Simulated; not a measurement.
# Cs4F8C2Te2, PBE: a self-consistent calculation at fixed positions

Program: an electronic-structure code (development build), plane waves with its own PAW datasets. The cell is a known structure type with other elements put in, then strained and with its atoms displaced. It was generated, and needn't be a real material.

## Input

Lengths are in Å, energies in eV and positions fractional. Keys for the starting density, mixing and convergence are left out.

```yaml
crystal:
  lattice:
    - [6.646517, -0.134799, 0.007476]
    - [3.472909, -7.203926, -0.118448]
    - [-0.007734, -0.113848, -6.578338]
  atoms:
    - { symbol: Cs, position: [0.591232, 0.832733, 0.733189] }
    - { symbol: Cs, position: [0.434982, 0.151353, 0.254851] }
    - { symbol: F, position: [0.673639, 0.202569, 0.551358] }
    - { symbol: F, position: [0.331792, 0.794951, 0.05358] }
    - { symbol: F, position: [0.873255, 0.781381, 0.463662] }
    - { symbol: F, position: [0.14286, 0.231058, 0.942501] }
    - { symbol: F, position: [0.347556, 0.777424, 0.462399] }
    - { symbol: F, position: [0.683062, 0.200859, 0.956376] }
    - { symbol: F, position: [0.123605, 0.218689, 0.55897] }
    - { symbol: F, position: [0.870013, 0.769174, 0.02084] }
    - { symbol: C, position: [0.764639, 0.471912, 0.752526] }
    - { symbol: C, position: [0.21941, 0.553738, 0.251521] }
    - { symbol: Cs, position: [0.237454, 0.512731, 0.744297] }
    - { symbol: Cs, position: [0.738527, 0.522739, 0.261974] }
    - { symbol: Te, position: [0.923955, 0.181712, 0.751447] }
    - { symbol: Te, position: [0.105825, 0.801411, 0.239844] }
kpoints:
  mp_grid: { grid: [3, 3, 3], shift: [0.0, 0.5, 0.5] }
magnetization:
  spin_polarized: false
scf:
  occupations: { method: methfessel_paxton, width: 0.0471 }
  lower_state_search: "off"
hamiltonian:
  pseudopotentials: { kind: paw }
  xc: pbe
basis:
  ecutwfc: 420
```

## Result

- Free energy: -43606.0862 eV per cell, -2725.3804 eV per atom (its zero depends on the PAW datasets)
- Energy extrapolated to zero smearing: -43606.0843 eV per cell
- Valence electrons: 132
- k-points at the start of the run: 14
- Spin: not polarised

Electrons near each atom are the smooth valence density's integral over a sphere (radii in Å: Cs 1.40, F 0.96, C 1.06, Te 1.40). The spheres may overlap, only waves up to 11 Å⁻¹ are summed, and the values aren't ionic charges.

| Atom | Electrons |
|---|---|
| Cs 1 | 6.82 |
| Cs 2 | 6.76 |
| F 3 | 6.71 |
| F 4 | 6.76 |
| F 5 | 6.71 |
| F 6 | 6.70 |
| F 7 | 6.71 |
| F 8 | 6.71 |
| F 9 | 6.75 |
| F 10 | 6.69 |
| C 11 | 3.41 |
| C 12 | 3.79 |
| Cs 13 | 6.71 |
| Cs 14 | 6.71 |
| Te 15 | 14.43 |
| Te 16 | 14.74 |

Long-wave Fourier components of the smooth valence density, as its integral over the cell times exp(-iG·r), in electrons:

| h k l | d, Å | Re | Im |
|---|---|---|---|
| 0 1 0 | 7.129 | 8.01 | 3.43 |
| 0 0 1 | 6.575 | -0.63 | 2.50 |
| 1 1 0 | 6.118 | 13.2 | -0.38 |
| 1 0 0 | 5.928 | 17.1 | -0.64 |
| 0 1 1 | 4.919 | 29.6 | 1.05 |
| 0 1 -1 | 4.752 | -28.9 | -1.46 |
| 1 1 1 | 4.506 | 15.3 | -0.80 |
| 1 1 -1 | 4.453 | -15.2 | 2.84 |
| 1 0 -1 | 4.441 | 16.7 | -4.75 |
| 1 0 1 | 4.365 | -13.2 | 2.71 |
| 1 2 0 | 3.943 | -7.65 | 0.66 |
| 1 -1 0 | 3.792 | -9.88 | 2.42 |
| 0 2 0 | 3.564 | -48.3 | -6.04 |
| 1 2 1 | 3.422 | 31.3 | -1.49 |

This state isn't known to be the ground state.
